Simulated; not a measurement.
# Gd2N4H8, r2SCAN: a self-consistent calculation at fixed positions

Program: an electronic-structure code (development build), plane waves with its own PAW datasets. The cell is a slab in vacuum. It was generated, and needn't be a real material.

## Input

Lengths are in Å, energies in eV and positions fractional. Keys for the starting density, mixing and convergence are left out.

```yaml
crystal:
  lattice:
    - [6.370451, 0.0, 0.0]
    - [2.12632, -5.024241, 0.0]
    - [0.0, 0.0, 20.80451788]
  atoms:
    - { symbol: Gd, position: [0.144074, 0.937298, 0.46750591] }
    - { symbol: Gd, position: [0.543686, 0.233193, 0.4085651] }
    - { symbol: "N", position: [0.752718, 0.138004, 0.52466365] }
    - { symbol: "N", position: [0.147695, 0.439099, 0.46438428] }
    - { symbol: "N", position: [0.346071, 0.85053, 0.58425856] }
    - { symbol: "N", position: [0.543219, 0.736245, 0.40955529] }
    - { symbol: H, position: [0.651512, 0.351421, 0.53843667] }
    - { symbol: H, position: [0.110536, 0.460854, 0.51678189] }
    - { symbol: H, position: [0.650637, 0.03457, 0.53828706] }
    - { symbol: H, position: [0.992201, 0.517182, 0.44427189] }
    - { symbol: H, position: [0.438137, 0.967309, 0.56825725] }
    - { symbol: H, position: [0.985446, 0.542317, 0.5914349] }
    - { symbol: H, position: [0.445196, 0.642753, 0.5690429] }
    - { symbol: H, position: [0.702379, 0.652029, 0.43124404] }
kpoints:
  mp_grid: { grid: [3, 4, 1], shift: [0.5, 0.5, 0.0] }
magnetization:
  spin_polarized: false
scf:
  occupations: { method: fermi_dirac }
hamiltonian:
  pseudopotentials: { kind: paw }
  xc: r2scan
efield:
  axis: 3
  dipole_correction: true
  amplitude: -0.003
basis:
  ecutwfc: 500
```

## Result

- Free energy: -20343.4582 eV per cell, -1453.1042 eV per atom (its zero depends on the PAW datasets)
- Energy extrapolated to zero smearing: -20343.2219 eV per cell
- Valence electrons: 64
- k-points at the start of the run: 6
- Spin: not polarised

Electrons near each atom are the smooth valence density's integral over a sphere (radii in Å: Gd 1.40, N 1.02, H 0.66). The spheres may overlap, only waves up to 11 Å⁻¹ are summed, and the values aren't ionic charges.

| Atom | Electrons |
|---|---|
| Gd 1 | 15.66 |
| Gd 2 | 15.69 |
| N 3 | 5.05 |
| N 4 | 5.18 |
| N 5 | 4.93 |
| N 6 | 4.86 |
| H 7 | 0.79 |
| H 8 | 0.80 |
| H 9 | 0.90 |
| H 10 | 1.00 |
| H 11 | 0.88 |
| H 12 | 0.46 |
| H 13 | 0.83 |
| H 14 | 0.94 |

Long-wave Fourier components of the smooth valence density, as its integral over the cell times exp(-iG·r), in electrons:

| h k l | d, Å | Re | Im |
|---|---|---|---|
| 0 0 1 | 20.805 | -57.8 | -12.3 |
| 0 0 2 | 10.402 | 41.5 | 20.8 |
| 0 0 3 | 6.935 | -20.8 | -23.1 |
| 1 0 0 | 5.867 | -10.0 | -8.23 |
| 1 0 1 | 5.646 | 8.00 | 14.4 |
| 1 0 -1 | 5.646 | 5.57 | 2.14 |
| 0 0 4 | 5.201 | 2.25 | 19.8 |
| 1 0 2 | 5.110 | 0.51 | -17.2 |
| 1 0 -2 | 5.110 | 2.48 | 0.88 |
| 0 1 0 | 5.024 | 13.4 | -4.58 |
| 0 1 1 | 4.884 | -18.2 | 3.51 |
| 0 1 -1 | 4.884 | -7.27 | 4.07 |
| 1 1 0 | 4.867 | 12.6 | 2.93 |
| 1 1 1 | 4.739 | -6.52 | -3.20 |

This state isn't known to be the ground state.
